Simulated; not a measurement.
# H4Ti2Fe2, PBE: a self-consistent calculation at fixed positions

Program: an electronic-structure code (development build), plane waves with its own PAW datasets. The cell is strained, with displaced atoms. It was generated, and needn't be a real material.

## Input

Lengths are in Å, energies in eV and positions fractional. Keys for the starting density, mixing and convergence are left out.

```yaml
crystal:
  lattice:
    - [4.752062, -0.039916, -0.045516]
    - [-0.621407, 4.747071, 0.000399]
    - [-0.027408, -0.003147, 2.882874]
  atoms:
    - { symbol: H, position: [0.996985, 0.00169, 0.001826] }
    - { symbol: Ti, position: [0.263357, 0.220207, 0.512942] }
    - { symbol: Ti, position: [0.725677, 0.772513, 0.492677] }
    - { symbol: H, position: [0.51426, 0.991866, 0.982086] }
    - { symbol: H, position: [0.998093, 0.501215, 0.500244] }
    - { symbol: H, position: [0.492457, 0.501679, 0.998115] }
    - { symbol: Fe, position: [0.211595, 0.745661, 0.001602] }
    - { symbol: Fe, position: [0.8097, 0.256854, 0.982202] }
kpoints:
  mp_grid: { grid: [4, 4, 6], shift: [0.5, 0.0, 0.5] }
magnetization:
  spin_polarized: false
scf:
  occupations: { method: fermi_dirac }
  lower_state_search: "off"
hamiltonian:
  pseudopotentials: { kind: paw }
  xc: pbe
basis:
  ecutwfc: 420
```

## Result

- Free energy: -14025.4870 eV per cell, -1753.1859 eV per atom (its zero depends on the PAW datasets)
- Energy extrapolated to zero smearing: -14025.3844 eV per cell
- Valence electrons: 60
- k-points at the start of the run: 48
- Spin: not polarised

Electrons near each atom are the smooth valence density's integral over a sphere (radii in Å: H 0.66, Ti 1.40, Fe 1.40). The spheres may overlap, only waves up to 11 Å⁻¹ are summed, and the values aren't ionic charges.

| Atom | Electrons |
|---|---|
| H 1 | 0.77 |
| Ti 2 | 11.06 |
| Ti 3 | 11.04 |
| H 4 | 0.71 |
| H 5 | 0.67 |
| H 6 | 0.66 |
| Fe 7 | 16.03 |
| Fe 8 | 16.06 |

Long-wave Fourier components of the smooth valence density, as its integral over the cell times exp(-iG·r), in electrons:

| h k l | d, Å | Re | Im |
|---|---|---|---|
| 0 1 0 | 4.742 | 2.20 | 0.13 |
| 1 0 0 | 4.706 | 6.16 | -0.58 |
| 1 -1 0 | 3.598 | -8.26 | 1.80 |
| 1 1 0 | 3.131 | 7.08 | -2.51 |
| 0 0 1 | 2.882 | 9.51 | 1.48 |
| 1 0 -1 | 2.479 | 6.85 | -0.72 |
| 0 1 -1 | 2.466 | -3.62 | -0.03 |
| 0 1 1 | 2.460 | 0.38 | 0.09 |
| 1 0 1 | 2.437 | 6.00 | -0.08 |
| 0 2 0 | 2.371 | -28.5 | -0.18 |
| 2 0 0 | 2.353 | -24.9 | 1.33 |
| 1 -1 -1 | 2.264 | -27.4 | 1.82 |
| 1 -2 0 | 2.246 | 0.29 | 0.28 |
| 1 -1 1 | 2.236 | -27.5 | 0.29 |

This state isn't known to be the ground state.
